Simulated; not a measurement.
# TaP4NNiDy2O5, PBE: a self-consistent calculation at fixed positions

Program: an electronic-structure code (development build), plane waves with its own PAW datasets. The cell is a stack of two films. It was generated, and needn't be a real material.

## Input

Lengths are in Å, energies in eV and positions fractional. Keys for the starting density, mixing and convergence are left out.

```yaml
crystal:
  lattice:
    - [5.030633, 0.103862, -0.089688]
    - [2.404001, -5.313843, -0.017451]
    - [-0.138105, -0.039356, 7.684715]
  atoms:
    - { symbol: Ta, position: [0.647985, 0.34562, 0.17925] }
    - { symbol: P, position: [0.144505, 0.345657, 0.177235] }
    - { symbol: P, position: [0.564807, 0.529597, 0.420233] }
    - { symbol: P, position: [0.837968, 0.968497, 0.285983] }
    - { symbol: P, position: [0.462874, 0.700963, 0.056877] }
    - { symbol: "N", position: [0.678362, 0.376061, 0.559041] }
    - { symbol: Ni, position: [0.139478, 0.475714, 0.796458] }
    - { symbol: Dy, position: [0.35637, 0.012263, 0.655653] }
    - { symbol: Dy, position: [0.901602, 0.936012, 0.940746] }
    - { symbol: O, position: [0.753213, 0.734525, 0.728206] }
    - { symbol: O, position: [0.24335, 0.743006, 0.724682] }
    - { symbol: O, position: [0.502394, 0.201175, 0.876615] }
    - { symbol: O, position: [0.029486, 0.207778, 0.876422] }
    - { symbol: O, position: [0.17848, 0.372602, 0.560645] }
kpoints:
  mp_grid: { grid: [4, 4, 3], shift: [0.0, 0.0, 0.0] }
magnetization:
  spin_polarized: false
scf:
  occupations: { method: fermi_dirac }
  lower_state_search: "off"
hamiltonian:
  pseudopotentials: { kind: paw }
  xc: pbe
basis:
  ecutwfc: 420
```

## Result

- Free energy: -43209.1473 eV per cell, -3086.3677 eV per atom (its zero depends on the PAW datasets)
- Energy extrapolated to zero smearing: -43208.4852 eV per cell
- Valence electrons: 126
- k-points at the start of the run: 26
- Spin: not polarised

Electrons near each atom are the smooth valence density's integral over a sphere (radii in Å: Ta 1.40, P 1.39, N 1.02, Ni 1.38, Dy 1.40, O 0.95). The spheres may overlap, only waves up to 11 Å⁻¹ are summed, and the values aren't ionic charges.

| Atom | Electrons |
|---|---|
| Ta 1 | 12.17 |
| P 2 | 4.20 |
| P 3 | 6.57 |
| P 4 | 4.55 |
| P 5 | 4.67 |
| N 6 | 5.11 |
| Ni 7 | 18.25 |
| Dy 8 | 18.49 |
| Dy 9 | 18.49 |
| O 10 | 5.60 |
| O 11 | 5.66 |
| O 12 | 5.64 |
| O 13 | 5.63 |
| O 14 | 5.54 |

Long-wave Fourier components of the smooth valence density, as its integral over the cell times exp(-iG·r), in electrons:

| h k l | d, Å | Re | Im |
|---|---|---|---|
| 0 0 1 | 7.681 | 14.7 | 39.6 |
| 0 1 0 | 5.362 | 2.60 | -10.5 |
| 1 0 0 | 4.624 | 5.76 | -8.58 |
| 1 1 0 | 4.480 | -4.55 | 11.0 |
| 0 1 1 | 4.416 | -0.17 | 8.56 |
| 0 1 -1 | 4.378 | 13.9 | -6.43 |
| 1 0 -1 | 4.027 | -9.01 | 1.33 |
| 1 1 -1 | 3.918 | 15.3 | 44.1 |
| 1 0 1 | 3.899 | 41.6 | 21.7 |
| 0 0 2 | 3.840 | -16.0 | -1.59 |
| 1 1 1 | 3.824 | 7.40 | -6.24 |
| 0 1 2 | 3.136 | 11.2 | -2.66 |
| 0 1 -2 | 3.109 | 12.2 | -0.10 |
| 1 0 -2 | 3.009 | 9.54 | -7.83 |

This state isn't known to be the ground state.
